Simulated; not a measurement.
# Au2Se8Pd2, r2SCAN: a self-consistent calculation at fixed positions

Program: an electronic-structure code (development build), plane waves with its own PAW datasets. The cell is a known structure type with other elements put in, at an estimated volume. It was generated, and needn't be a real material.

## Input

Lengths are in Å, energies in eV and positions fractional. Keys for the starting density, mixing and convergence are left out.

```yaml
crystal:
  lattice:
    - [4.288842, 0.0, 0.0]
    - [0.0, 7.396713, 0.0]
    - [-0.467263, 0.0, 8.030732]
  atoms:
    - { symbol: Au, position: [0.5, 0.0, 0.0] }
    - { symbol: Au, position: [0.5, 0.5, 0.0] }
    - { symbol: Se, position: [0.0742, 0.25, 0.6384] }
    - { symbol: Se, position: [0.9258, 0.75, 0.3616] }
    - { symbol: Se, position: [0.4162, 0.0013, 0.6951] }
    - { symbol: Se, position: [0.5838, 0.5013, 0.3049] }
    - { symbol: Se, position: [0.5838, 0.9987, 0.3049] }
    - { symbol: Se, position: [0.4162, 0.4987, 0.6951] }
    - { symbol: Pd, position: [0.9752, 0.25, 0.3423] }
    - { symbol: Pd, position: [0.0248, 0.75, 0.6577] }
    - { symbol: Se, position: [0.1445, 0.25, 0.0623] }
    - { symbol: Se, position: [0.8555, 0.75, 0.9377] }
kpoints:
  mp_grid: { grid: [4, 3, 3], shift: [0.0, 0.5, 0.0] }
magnetization:
  spin_polarized: false
scf:
  occupations: { method: fermi_dirac, width: 0.0191 }
  lower_state_search: "off"
hamiltonian:
  pseudopotentials: { kind: paw }
  xc: r2scan
basis:
  ecutwfc: 500
```

## Result

- Free energy: -84123.9547 eV per cell, -7010.3296 eV per atom (its zero depends on the PAW datasets)
- Energy extrapolated to zero smearing: -84123.9538 eV per cell
- Valence electrons: 202
- k-points at the start of the run: 14
- Spin: not polarised

Electrons near each atom are the smooth valence density's integral over a sphere (radii in Å: Au 1.40, Se 1.40, Pd 1.40). The spheres may overlap, only waves up to 11 Å⁻¹ are summed, and the values aren't ionic charges.

| Atom | Electrons |
|---|---|
| Au 1 | 18.05 |
| Au 2 | 18.05 |
| Se 3 | 15.12 |
| Se 4 | 15.12 |
| Se 5 | 15.10 |
| Se 6 | 15.10 |
| Se 7 | 15.10 |
| Se 8 | 15.10 |
| Pd 9 | 17.46 |
| Pd 10 | 17.46 |
| Se 11 | 15.21 |
| Se 12 | 15.21 |

Long-wave Fourier components of the smooth valence density, as its integral over the cell times exp(-iG·r), in electrons:

| h k l | d, Å | Re | Im |
|---|---|---|---|
| 0 0 1 | 8.031 | 4.94 | 0.00 |
| 0 1 1 | 5.441 | -15.0 | 0.00 |
| 0 1 -1 | 5.441 | 15.0 | 0.00 |
| 1 0 0 | 4.282 | -6.73 | 0.00 |
| 0 0 2 | 4.015 | -7.76 | 0.00 |
| 1 0 -1 | 3.873 | -56.3 | 0.00 |
| 1 1 0 | 3.706 | -26.0 | 0.00 |
| 1 -1 0 | 3.706 | 26.0 | 0.00 |
| 0 2 0 | 3.698 | 0.37 | 0.00 |
| 1 0 1 | 3.690 | -0.12 | 0.00 |
| 0 1 2 | 3.529 | -16.4 | 0.00 |
| 0 1 -2 | 3.529 | 16.4 | 0.00 |
| 1 1 -1 | 3.431 | -1.40 | 0.00 |
| 1 -1 -1 | 3.431 | 1.40 | 0.00 |

This state isn't known to be the ground state.
